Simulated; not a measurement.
# ZnWO6Sr2, LDA +U: a self-consistent calculation at fixed positions

Program: an electronic-structure code (development build), plane waves with its own PAW datasets. The cell is strained, with displaced atoms. It was generated, and needn't be a real material.

## Input

Lengths are in Å, energies in eV and positions fractional. Keys for the starting density, mixing and convergence are left out.

```yaml
crystal:
  lattice:
    - [0.037471, 3.847103, 3.814489]
    - [3.869328, 0.011108, 3.840852]
    - [3.884092, 3.888229, -0.003655]
  atoms:
    - { symbol: Zn, position: [0.506118, 0.498959, 0.492889] }
    - { symbol: W, position: [0.991532, 0.007524, 0.999958] }
    - { symbol: O, position: [0.726362, 0.281952, 0.267099] }
    - { symbol: O, position: [0.273549, 0.729423, 0.260478] }
    - { symbol: O, position: [0.271504, 0.718275, 0.726158] }
    - { symbol: O, position: [0.718058, 0.272936, 0.72827] }
    - { symbol: O, position: [0.262165, 0.277238, 0.730353] }
    - { symbol: O, position: [0.731471, 0.709336, 0.274786] }
    - { symbol: Sr, position: [0.246954, 0.254095, 0.245044] }
    - { symbol: Sr, position: [0.750592, 0.758374, 0.748915] }
kpoints:
  mp_grid: { grid: [4, 4, 4], shift: [0.0, 0.0, 0.0] }
magnetization:
  spin_polarized: true
scf:
  occupations: { method: methfessel_paxton, width: 0.1157 }
hamiltonian:
  pseudopotentials: { kind: paw }
  xc: lda
  hubbard:
    projectors: all-electron-ortho-atomic
    sites: [{ species: W, l: d, u_eff: 3.05 }, { species: O, l: p, u_eff: 0.0 }]
    v: [{ species: [W, O], l: [d, p], v: 1.18, r_cut: 2.483 }]
basis:
  ecutwfc: 420
```

## Result

- Free energy: -23597.8360 eV per cell, -2359.7836 eV per atom (its zero depends on the PAW datasets)
- Energy extrapolated to zero smearing: -23597.8365 eV per cell
- Valence electrons: 82
- k-points at the start of the run: 36
- Spin: collinear, with every site's spin moment under 0.01 μB

Electrons near each atom are the smooth valence density's integral over a sphere (radii in Å: Zn 1.40, W 1.40, O 0.95, Sr 1.40). The spheres may overlap, only waves up to 11 Å⁻¹ are summed, and the values aren't ionic charges.

| Atom | Electrons |
|---|---|
| Zn 1 | 15.46 |
| W 2 | 12.38 |
| O 3 | 5.76 |
| O 4 | 5.71 |
| O 5 | 5.71 |
| O 6 | 5.74 |
| O 7 | 5.72 |
| O 8 | 5.77 |
| Sr 9 | 8.09 |
| Sr 10 | 8.09 |

Long-wave Fourier components of the smooth valence density, as its integral over the cell times exp(-iG·r), in electrons:

| h k l | d, Å | Re | Im |
|---|---|---|---|
| 0 0 1 | 4.468 | -3.72 | -0.47 |
| 1 1 1 | 4.462 | -5.74 | -0.24 |
| 0 1 0 | 4.446 | -5.65 | -0.57 |
| 1 0 0 | 4.405 | -4.23 | 0.80 |
| 1 0 1 | 3.862 | 16.9 | -0.06 |
| 0 1 1 | 3.858 | 17.0 | 0.66 |
| 1 1 0 | 3.829 | 17.0 | -0.21 |
| 1 1 2 | 2.748 | 14.9 | -0.32 |
| 0 1 -1 | 2.730 | 14.9 | -1.39 |
| 1 2 1 | 2.726 | 15.3 | -1.04 |
| 1 -1 0 | 2.711 | 14.8 | 0.15 |
| 1 0 -1 | 2.710 | 14.5 | -0.67 |
| 2 1 1 | 2.708 | 14.7 | -0.76 |
| 1 0 2 | 2.339 | -1.85 | 0.11 |

This state isn't known to be the ground state.
